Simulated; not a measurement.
# OsN6K, PBE with spin-orbit coupling: a self-consistent calculation at fixed positions

Program: an electronic-structure code (development build), plane waves with its own PAW datasets. The cell is a known structure type with other elements put in, at an estimated volume. It was generated, and needn't be a real material.

## Input

Lengths are in Å, energies in eV and positions fractional. Keys for the starting density, mixing and convergence are left out.

```yaml
crystal:
  lattice:
    - [4.734602, 0.0, 0.0]
    - [-0.591764, 4.697472, 0.0]
    - [-0.591764, -0.670983, 4.64931]
  atoms:
    - { symbol: Os, position: [0.0, 0.0, 0.0] }
    - { symbol: "N", position: [0.717, 0.789, 0.103] }
    - { symbol: "N", position: [0.103, 0.717, 0.789] }
    - { symbol: "N", position: [0.789, 0.103, 0.717] }
    - { symbol: "N", position: [0.283, 0.211, 0.897] }
    - { symbol: "N", position: [0.897, 0.283, 0.211] }
    - { symbol: "N", position: [0.211, 0.897, 0.283] }
    - { symbol: K, position: [0.5, 0.5, 0.5] }
kpoints:
  mp_grid: { grid: [4, 4, 4], shift: [0.0, 0.0, 0.0] }
magnetization:
  noncollinear: true
  spin_orbit: true
scf:
  occupations: { method: methfessel_paxton, width: 0.2032 }
hamiltonian:
  pseudopotentials: { kind: paw_fr }
  xc: pbe
basis:
  ecutwfc: 420
```

## Result

- Free energy: -15232.9201 eV per cell, -1904.1150 eV per atom (its zero depends on the PAW datasets)
- Energy extrapolated to zero smearing: -15232.9182 eV per cell
- Valence electrons: 55
- k-points at the start of the run: 14
- Spin: spinor wavefunctions, with every site's spin moment under 0.01 μB

Electrons near each atom are the smooth valence density's integral over a sphere (radii in Å: Os 1.40, N 1.02, K 1.40). The spheres may overlap, only waves up to 11 Å⁻¹ are summed, and the values aren't ionic charges.

| Atom | Electrons |
|---|---|
| Os 1 | 18.44 |
| N 2 | 4.79 |
| N 3 | 4.79 |
| N 4 | 4.79 |
| N 5 | 4.79 |
| N 6 | 4.79 |
| N 7 | 4.79 |
| K 8 | 7.93 |

Long-wave Fourier components of the smooth valence density, as its integral over the cell times exp(-iG·r), in electrons:

| h k l | d, Å | Re | Im |
|---|---|---|---|
| 0 0 1 | 4.649 | 12.3 | 0.00 |
| 0 1 0 | 4.649 | 12.3 | 0.00 |
| 1 0 0 | 4.649 | 12.3 | 0.00 |
| 0 1 -1 | 3.551 | 14.2 | 0.00 |
| 1 0 -1 | 3.551 | 14.2 | 0.00 |
| 1 -1 0 | 3.551 | 14.2 | 0.00 |
| 0 1 1 | 3.075 | 15.7 | 0.00 |
| 1 0 1 | 3.075 | 15.7 | 0.00 |
| 1 1 0 | 3.075 | 15.7 | 0.00 |
| 1 1 -1 | 2.822 | 7.49 | 0.00 |
| 1 -1 1 | 2.822 | 7.49 | 0.00 |
| 1 -1 -1 | 2.822 | 7.49 | 0.00 |
| 1 1 1 | 2.367 | -9.25 | 0.00 |
| 0 0 2 | 2.325 | 2.62 | 0.00 |

A later search on this cell and these settings reached a state 6.7 meV per atom lower, so the state above isn't the ground state.
